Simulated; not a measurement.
# SmRh3B2, PBE: a self-consistent calculation at fixed positions

Program: an electronic-structure code (development build), plane waves with its own PAW datasets. The cell is strained, with displaced atoms. It was generated, and needn't be a real material.

## Input

Lengths are in Å, energies in eV and positions fractional. Keys for the starting density, mixing and convergence are left out.

```yaml
crystal:
  lattice:
    - [5.754802, -0.037453, 0.080399]
    - [-2.909836, 4.713582, -0.049109]
    - [0.046008, -0.005887, 3.185777]
  atoms:
    - { symbol: Sm, position: [0.964492, 0.998737, 0.909796] }
    - { symbol: Rh, position: [0.507482, 0.03091, 0.418048] }
    - { symbol: Rh, position: [0.513149, 0.475922, 0.539992] }
    - { symbol: Rh, position: [0.004451, 0.455185, 0.474933] }
    - { symbol: B, position: [0.336033, 0.640509, 0.001771] }
    - { symbol: B, position: [0.652737, 0.314609, 0.968955] }
kpoints:
  mp_grid: { grid: [4, 4, 6], shift: [0.0, 0.0, 0.0] }
magnetization:
  spin_polarized: false
scf:
  occupations: { method: fermi_dirac }
  lower_state_search: "off"
hamiltonian:
  pseudopotentials: { kind: paw }
  xc: pbe
basis:
  ecutwfc: 420
```

## Result

- Free energy: -27763.1865 eV per cell, -4627.1977 eV per atom (its zero depends on the PAW datasets)
- Energy extrapolated to zero smearing: -27762.7841 eV per cell
- Valence electrons: 73
- k-points at the start of the run: 52
- Spin: not polarised

Electrons near each atom are the smooth valence density's integral over a sphere (radii in Å: Sm 1.40, Rh 1.40, B 1.15). The spheres may overlap, only waves up to 11 Å⁻¹ are summed, and the values aren't ionic charges.

| Atom | Electrons |
|---|---|
| Sm 1 | 13.78 |
| Rh 2 | 16.66 |
| Rh 3 | 16.57 |
| Rh 4 | 16.44 |
| B 5 | 2.70 |
| B 6 | 3.17 |

Long-wave Fourier components of the smooth valence density, as its integral over the cell times exp(-iG·r), in electrons:

| h k l | d, Å | Re | Im |
|---|---|---|---|
| 1 -1 0 | 4.935 | -3.64 | 1.81 |
| 1 0 0 | 4.876 | -4.54 | 4.08 |
| 0 1 0 | 4.694 | -3.68 | -8.93 |
| 0 0 1 | 3.185 | -21.0 | 0.71 |
| 2 -1 0 | 2.876 | 0.57 | 11.1 |
| 1 -2 0 | 2.765 | -0.47 | -4.06 |
| 1 1 0 | 2.734 | 0.47 | 2.79 |
| 1 -1 1 | 2.708 | 13.5 | 14.6 |
| 1 0 1 | 2.694 | 12.2 | 5.27 |
| 1 -1 -1 | 2.645 | 13.8 | -10.4 |
| 0 1 -1 | 2.640 | 16.1 | 7.07 |
| 1 0 -1 | 2.640 | 14.2 | -4.19 |
| 0 1 1 | 2.631 | 14.4 | 3.91 |
| 2 -2 0 | 2.467 | 28.6 | -3.38 |

This state isn't known to be the ground state.
